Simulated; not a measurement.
# Ag5S5, r2SCAN: a self-consistent calculation at fixed positions

Program: an electronic-structure code (development build), plane waves with its own PAW datasets. The system is an isolated atom, molecule or cluster in a periodic box.

## Input

Lengths are in Å, energies in eV and positions fractional. Keys for the starting density, mixing and convergence are left out.

```yaml
crystal:
  lattice:
    - [15.007672, 0.0, 0.0]
    - [0.0, 15.67157, 0.0]
    - [0.0, 0.0, 13.992266]
  atoms:
    - { symbol: Ag, position: [0.482989624, 0.484998399, 0.491273594], spin: 0.1 }
    - { symbol: S, position: [0.616190671, 0.558837561, 0.432869014], spin: 0.1 }
    - { symbol: S, position: [0.34509025, 0.53256349, 0.565509629], spin: 0.1 }
    - { symbol: Ag, position: [0.587253154, 0.543543353, 0.637886608], spin: 0.1 }
    - { symbol: Ag, position: [0.675468258, 0.416072052, 0.411755088], spin: 0.1 }
    - { symbol: Ag, position: [0.324531742, 0.550114885, 0.396381214], spin: 0.1 }
    - { symbol: S, position: [0.432042857, 0.408354755, 0.342501308], spin: 0.1 }
    - { symbol: S, position: [0.528631273, 0.68622787, 0.657498692], spin: 0.1 }
    - { symbol: Ag, position: [0.520419481, 0.31377213, 0.466430813], spin: 0.1 }
    - { symbol: S, position: [0.569869647, 0.388208226, 0.612548833], spin: 0.1 }
kpoints:
  mp_grid: { grid: [1, 1, 1], shift: [0.0, 0.0, 0.0] }
magnetization:
  spin_polarized: true
scf:
  occupations: { method: gaussian, width: 0.1495 }
hamiltonian:
  pseudopotentials: { kind: paw }
  xc: r2scan
basis:
  ecutwfc: 500
```

## Result

- Free energy: -42539.0608 eV per cell, -4253.9061 eV per atom (its zero depends on the PAW datasets)
- Energy extrapolated to zero smearing: -42539.0257 eV per cell
- Valence electrons: 125
- k-points at the start of the run: 1
- Spin: collinear
- Total spin moment of the cell: about 5.0 μB

Electrons near each atom are the smooth valence density's integral over a sphere (radii in Å: Ag 1.40, S 1.32). The spheres may overlap, only waves up to 11 Å⁻¹ are summed, and the values aren't ionic charges. The spin moments are the program's own, from other spheres that don't overlap.

| Atom | Electrons | Spin moment, μB |
|---|---|---|
| Ag 1 | 18.18 | 0.30 |
| S 2 | 5.11 | 0.53 |
| S 3 | 5.09 | 0.57 |
| Ag 4 | 17.99 | 0.18 |
| Ag 5 | 17.89 | 0.04 |
| Ag 6 | 17.89 | 0.07 |
| S 7 | 5.04 | 0.58 |
| S 8 | 4.91 | 0.88 |
| Ag 9 | 17.94 | 0.05 |
| S 10 | 5.17 | 0.37 |

Long-wave Fourier components of the smooth valence density, as its integral over the cell times exp(-iG·r), in electrons:

| h k l | d, Å | Re | Im |
|---|---|---|---|
| 0 1 0 | 15.672 | -100 | -15.7 |
| 1 0 0 | 15.008 | -93.7 | 10.2 |
| 0 0 1 | 13.992 | -101 | -7.79 |
| 1 1 0 | 10.839 | 84.2 | 8.65 |
| 1 -1 0 | 10.839 | 61.4 | -20.5 |
| 0 1 1 | 10.437 | 67.7 | 23.9 |
| 0 1 -1 | 10.437 | 93.6 | 9.73 |
| 1 0 1 | 10.234 | 66.8 | -8.56 |
| 1 0 -1 | 10.234 | 84.8 | -6.58 |
| 1 1 1 | 8.569 | -49.5 | -18.1 |
| 1 1 -1 | 8.569 | -88.9 | -5.24 |
| 1 -1 1 | 8.569 | -50.8 | 27.6 |
| 1 -1 -1 | 8.569 | -45.3 | 11.7 |
| 0 2 0 | 7.836 | 51.5 | 12.6 |

This state isn't known to be the ground state.
